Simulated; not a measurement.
# Sr2FeO6Re, PBEsol: a self-consistent calculation at fixed positions

Program: an electronic-structure code (development build), plane waves with its own PAW datasets. The cell is a known structure type with other elements put in, at an estimated volume. It was generated, and needn't be a real material.

## Input

Lengths are in Å, energies in eV and positions fractional. Keys for the starting density, mixing and convergence are left out.

```yaml
crystal:
  lattice:
    - [0.0, 5.41347778, 0.0]
    - [5.41347778, 0.0, 0.0]
    - [2.70673939, 2.70673939, -4.19571964]
  atoms:
    - { symbol: Sr, position: [0.75, 0.25, 0.5] }
    - { symbol: Sr, position: [0.25, 0.75, 0.5] }
    - { symbol: Fe, position: [0.0, 0.0, 0.0] }
    - { symbol: O, position: [0.276, 0.276, 0.448] }
    - { symbol: O, position: [0.724, 0.724, 0.552] }
    - { symbol: Re, position: [0.5, 0.5, 0.0] }
    - { symbol: O, position: [0.213, 0.289, 0.0] }
    - { symbol: O, position: [0.289, 0.787, 0.0] }
    - { symbol: O, position: [0.787, 0.711, 0.0] }
    - { symbol: O, position: [0.711, 0.213, 0.0] }
kpoints:
  mp_grid: { grid: [4, 4, 4], shift: [0.0, 0.0, 0.5] }
magnetization:
  spin_polarized: false
scf:
  occupations: { method: fermi_dirac }
  lower_state_search: "off"
hamiltonian:
  pseudopotentials: { kind: paw }
  xc: pbesol
basis:
  ecutwfc: 420
```

## Result

- Free energy: -25541.2647 eV per cell, -2554.1265 eV per atom (its zero depends on the PAW datasets)
- Energy extrapolated to zero smearing: -25541.1702 eV per cell
- Valence electrons: 87
- k-points at the start of the run: 12
- Spin: not polarised

Electrons near each atom are the smooth valence density's integral over a sphere (radii in Å: Sr 1.40, Fe 1.40, O 0.95, Re 1.40). The spheres may overlap, only waves up to 11 Å⁻¹ are summed, and the values aren't ionic charges.

| Atom | Electrons |
|---|---|
| Sr 1 | 8.04 |
| Sr 2 | 8.04 |
| Fe 3 | 16.18 |
| O 4 | 5.72 |
| O 5 | 5.72 |
| Re 6 | 14.85 |
| O 7 | 5.72 |
| O 8 | 5.72 |
| O 9 | 5.72 |
| O 10 | 5.72 |

Long-wave Fourier components of the smooth valence density, as its integral over the cell times exp(-iG·r), in electrons:

| h k l | d, Å | Re | Im |
|---|---|---|---|
| 0 1 1 | 4.549 | 0.63 | 0.00 |
| 1 0 1 | 4.549 | 0.63 | 0.00 |
| 0 1 0 | 4.549 | 0.63 | 0.00 |
| 1 0 0 | 4.549 | 0.63 | 0.00 |
| 0 0 1 | 4.196 | 21.9 | 0.00 |
| 1 1 1 | 3.828 | 19.7 | 0.00 |
| 1 -1 0 | 3.828 | 19.7 | 0.00 |
| 1 1 2 | 2.828 | 17.9 | 0.00 |
| 1 -1 1 | 2.828 | 17.9 | 0.00 |
| 1 -1 -1 | 2.828 | 17.9 | 0.00 |
| 1 1 0 | 2.828 | 17.9 | 0.00 |
| 0 2 1 | 2.707 | 19.6 | 0.00 |
| 2 0 1 | 2.707 | 19.6 | 0.00 |
| 0 1 2 | 2.485 | 7.22 | 0.00 |

This state isn't known to be the ground state.
